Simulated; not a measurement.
# Cl4Cr6, a composed functional: a self-consistent calculation at fixed positions

Program: an electronic-structure code (development build), plane waves with its own PAW datasets. The cell is a known structure type with other elements put in, at an estimated volume. It was generated, and needn't be a real material.

## Input

Lengths are in Å, energies in eV and positions fractional. Keys for the starting density, mixing and convergence are left out.

```yaml
crystal:
  lattice:
    - [3.05771888, 5.29611967, 0.0]
    - [-3.05771888, 5.29611967, 0.0]
    - [0.0, -3.53074645, 5.58752182]
  atoms:
    - { symbol: Cl, position: [0.3518, 0.3518, 0.0554] }
    - { symbol: Cl, position: [0.1482, 0.1482, 0.4446] }
    - { symbol: Cl, position: [0.6482, 0.6482, 0.9446] }
    - { symbol: Cl, position: [0.8518, 0.8518, 0.5554] }
    - { symbol: Cr, position: [0.5694, 0.9306, 0.75] }
    - { symbol: Cr, position: [0.25, 0.5694, 0.75] }
    - { symbol: Cr, position: [0.9306, 0.25, 0.75] }
    - { symbol: Cr, position: [0.4306, 0.0694, 0.25] }
    - { symbol: Cr, position: [0.75, 0.4306, 0.25] }
    - { symbol: Cr, position: [0.0694, 0.75, 0.25] }
kpoints:
  mp_grid: { grid: [4, 4, 3], shift: [0.5, 0.5, 0.0] }
magnetization:
  spin_polarized: false
scf:
  occupations: { method: fermi_dirac }
  lower_state_search: "off"
hamiltonian:
  pseudopotentials: { kind: paw }
  xc:
    exchange: { pbe: { weight: 1.0, kappa: 0.968, mu: 0.1691 } }
    correlation: pbe
basis:
  ecutwfc: 420
```

## Result

- Free energy: -24434.7461 eV per cell, -2443.4746 eV per atom (its zero depends on the PAW datasets)
- Energy extrapolated to zero smearing: -24434.3458 eV per cell
- Valence electrons: 112
- k-points at the start of the run: 16
- Spin: not polarised

Electrons near each atom are the smooth valence density's integral over a sphere (radii in Å: Cl 1.28, Cr 1.40). The spheres may overlap, only waves up to 11 Å⁻¹ are summed, and the values aren't ionic charges.

| Atom | Electrons |
|---|---|
| Cl 1 | 6.42 |
| Cl 2 | 6.42 |
| Cl 3 | 6.42 |
| Cl 4 | 6.42 |
| Cr 5 | 13.10 |
| Cr 6 | 13.10 |
| Cr 7 | 13.10 |
| Cr 8 | 13.10 |
| Cr 9 | 13.10 |
| Cr 10 | 13.10 |

Long-wave Fourier components of the smooth valence density, as its integral over the cell times exp(-iG·r), in electrons:

| h k l | d, Å | Re | Im |
|---|---|---|---|
| 0 1 -1 | 4.477 | -9.09 | 0.00 |
| 1 0 -1 | 4.477 | -9.09 | 0.00 |
| 1 1 0 | 4.477 | -9.09 | 0.00 |
| 1 1 -2 | 3.286 | -9.56 | 0.00 |
| 0 1 1 | 3.286 | -9.56 | 0.00 |
| 1 0 1 | 3.286 | -9.56 | 0.00 |
| 1 2 -1 | 3.058 | -14.3 | 0.00 |
| 1 -1 0 | 3.058 | -14.3 | 0.00 |
| 2 1 -1 | 3.058 | -14.3 | 0.00 |
| 0 0 2 | 2.794 | -44.1 | 0.00 |
| 1 2 -2 | 2.682 | 44.6 | 0.00 |
| 1 2 0 | 2.682 | -44.6 | 0.00 |
| 2 1 -2 | 2.682 | -44.6 | 0.00 |
| 1 -1 1 | 2.682 | -44.6 | 0.00 |

This state isn't known to be the ground state.
